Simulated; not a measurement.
# Ca2Sn4S8, PBE: a self-consistent calculation at fixed positions

Program: an electronic-structure code (development build), plane waves with its own PAW datasets. The cell is a known structure type with other elements put in, at an estimated volume. It was generated, and needn't be a real material.

## Input

Lengths are in Å, energies in eV and positions fractional. Keys for the starting density, mixing and convergence are left out.

```yaml
crystal:
  lattice:
    - [0.0, 5.365093, 5.365093]
    - [5.365093, 0.0, 5.365093]
    - [5.365093, 5.365093, 0.0]
  atoms:
    - { symbol: Ca, position: [0.0, 0.0, 0.0] }
    - { symbol: Ca, position: [0.25, 0.25, 0.25] }
    - { symbol: Sn, position: [0.625, 0.625, 0.625] }
    - { symbol: Sn, position: [0.125, 0.625, 0.625] }
    - { symbol: Sn, position: [0.625, 0.625, 0.125] }
    - { symbol: Sn, position: [0.625, 0.125, 0.625] }
    - { symbol: S, position: [0.393, 0.393, 0.393] }
    - { symbol: S, position: [0.429, 0.857, 0.857] }
    - { symbol: S, position: [0.393, 0.393, 0.821] }
    - { symbol: S, position: [0.857, 0.429, 0.857] }
    - { symbol: S, position: [0.821, 0.393, 0.393] }
    - { symbol: S, position: [0.857, 0.857, 0.857] }
    - { symbol: S, position: [0.393, 0.821, 0.393] }
    - { symbol: S, position: [0.857, 0.857, 0.429] }
kpoints:
  mp_grid: { grid: [3, 3, 3], shift: [0.0, 0.0, 0.0] }
magnetization:
  spin_polarized: false
scf:
  occupations: { method: fermi_dirac }
  lower_state_search: "off"
hamiltonian:
  pseudopotentials: { kind: paw }
  xc: pbe
basis:
  ecutwfc: 420
```

## Result

- Free energy: -34953.4888 eV per cell, -2496.6778 eV per atom (its zero depends on the PAW datasets)
- Energy extrapolated to zero smearing: -34953.3644 eV per cell
- Valence electrons: 124
- k-points at the start of the run: 4
- Spin: not polarised

Electrons near each atom are the smooth valence density's integral over a sphere (radii in Å: Ca 1.40, Sn 1.40, S 1.32). The spheres may overlap, only waves up to 11 Å⁻¹ are summed, and the values aren't ionic charges.

| Atom | Electrons |
|---|---|
| Ca 1 | 8.56 |
| Ca 2 | 8.56 |
| Sn 3 | 12.47 |
| Sn 4 | 12.47 |
| Sn 5 | 12.47 |
| Sn 6 | 12.47 |
| S 7 | 5.53 |
| S 8 | 5.53 |
| S 9 | 5.53 |
| S 10 | 5.53 |
| S 11 | 5.53 |
| S 12 | 5.53 |
| S 13 | 5.53 |
| S 14 | 5.53 |

Long-wave Fourier components of the smooth valence density, as its integral over the cell times exp(-iG·r), in electrons:

| h k l | d, Å | Re | Im |
|---|---|---|---|
| 0 0 1 | 6.195 | -13.3 | 13.3 |
| 0 1 0 | 6.195 | -13.3 | 13.3 |
| 1 0 0 | 6.195 | -13.3 | 13.3 |
| 1 1 1 | 6.195 | -13.3 | -13.3 |
| 0 1 -1 | 3.794 | 14.8 | 0.00 |
| 1 0 -1 | 3.794 | 14.8 | 0.00 |
| 1 1 2 | 3.794 | 14.8 | 0.00 |
| 1 2 1 | 3.794 | 14.8 | 0.00 |
| 1 -1 0 | 3.794 | 14.8 | 0.00 |
| 2 1 1 | 3.794 | 14.8 | 0.00 |
| 0 1 2 | 3.235 | 17.2 | 17.2 |
| 0 2 1 | 3.235 | 17.2 | 17.2 |
| 1 0 2 | 3.235 | 17.2 | 17.2 |
| 1 1 -1 | 3.235 | 17.2 | -17.2 |

This state isn't known to be the ground state.
